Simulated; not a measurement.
# Al4I2La4, a composed functional: a self-consistent calculation at fixed positions

Program: an electronic-structure code (development build), plane waves with its own PAW datasets. The cell is strained, with displaced atoms. It was generated, and needn't be a real material.

## Input

Lengths are in Å, energies in eV and positions fractional. Keys for the starting density, mixing and convergence are left out.

```yaml
crystal:
  lattice:
    - [4.424615, -0.012939, 0.013992]
    - [-2.223513, 3.825554, -0.001863]
    - [0.056344, 0.023867, 17.273497]
  atoms:
    - { symbol: Al, position: [0.613491, 0.273604, 0.017763] }
    - { symbol: Al, position: [0.261819, 0.659821, 0.505177] }
    - { symbol: Al, position: [0.681748, 0.297483, 0.499882] }
    - { symbol: Al, position: [0.30775, 0.688573, 0.992379] }
    - { symbol: I, position: [0.34795, 0.713659, 0.234768] }
    - { symbol: I, position: [0.647699, 0.384219, 0.757899] }
    - { symbol: La, position: [0.976943, 0.91864, 0.115201] }
    - { symbol: La, position: [0.948096, 0.037546, 0.621809] }
    - { symbol: La, position: [0.960291, 0.915524, 0.402302] }
    - { symbol: La, position: [0.021254, 0.046064, 0.857902] }
kpoints:
  mp_grid: { grid: [3, 3, 1], shift: [0, 0, 0] }
magnetization:
  spin_polarized: false
scf:
  occupations: { method: fermi_dirac }
hamiltonian:
  pseudopotentials: { kind: paw }
  xc:
    exchange: pbe
    correlation: pbe
    exx: { coeff: 0.186, omega: 0.288 }
basis:
  ecutwfc: 420
```

## Result

The hybrid ran on the mesh above. Its free energy and density were then corrected to a 5×5×1 mesh, by adding the change that a PBE run showed between the two meshes.

- Free energy: -42202.7381 eV per cell, -4220.2738 eV per atom (its zero depends on the PAW datasets)
- Valence electrons: 90
- k-points at the start of the run: 5
- Spin: not polarised

Electrons near each atom are the smooth valence density's integral over a sphere (radii in Å: Al 1.40, I 1.40, La 1.40). The spheres may overlap, only waves up to 11 Å⁻¹ are summed, and the values aren't ionic charges.

| Atom | Electrons |
|---|---|
| Al 1 | 2.27 |
| Al 2 | 2.43 |
| Al 3 | 2.45 |
| Al 4 | 2.20 |
| I 5 | 15.16 |
| I 6 | 15.23 |
| La 7 | 8.25 |
| La 8 | 8.22 |
| La 9 | 8.27 |
| La 10 | 8.21 |

Long-wave Fourier components of the smooth valence density, as the integral over the cell of the density times exp(-iG·r), in electrons:

| h k l | d, Å | Re | Im |
|---|---|---|---|
| 0 0 1 | 17.273 | 0.68 | 2.44 |
| 0 0 2 | 8.637 | -18.2 | -2.63 |
| 0 0 3 | 5.758 | -10.8 | -5.38 |
| 0 0 4 | 4.318 | 6.67 | 1.08 |
| 1 -1 0 | 3.838 | 8.52 | -2.97 |
| 0 1 0 | 3.819 | 7.26 | 6.27 |
| 1 0 0 | 3.819 | 5.79 | 2.57 |
| 1 -1 1 | 3.750 | 14.8 | 6.33 |
| 1 -1 -1 | 3.744 | -16.6 | -9.66 |
| 1 0 1 | 3.734 | -20.7 | -1.90 |
| 0 1 1 | 3.731 | 23.4 | -3.81 |
| 0 1 -1 | 3.727 | -25.8 | 4.78 |
| 1 0 -1 | 3.723 | 15.9 | -3.98 |
| 1 -1 2 | 3.513 | 11.1 | 3.85 |

This state isn't known to be the ground state.
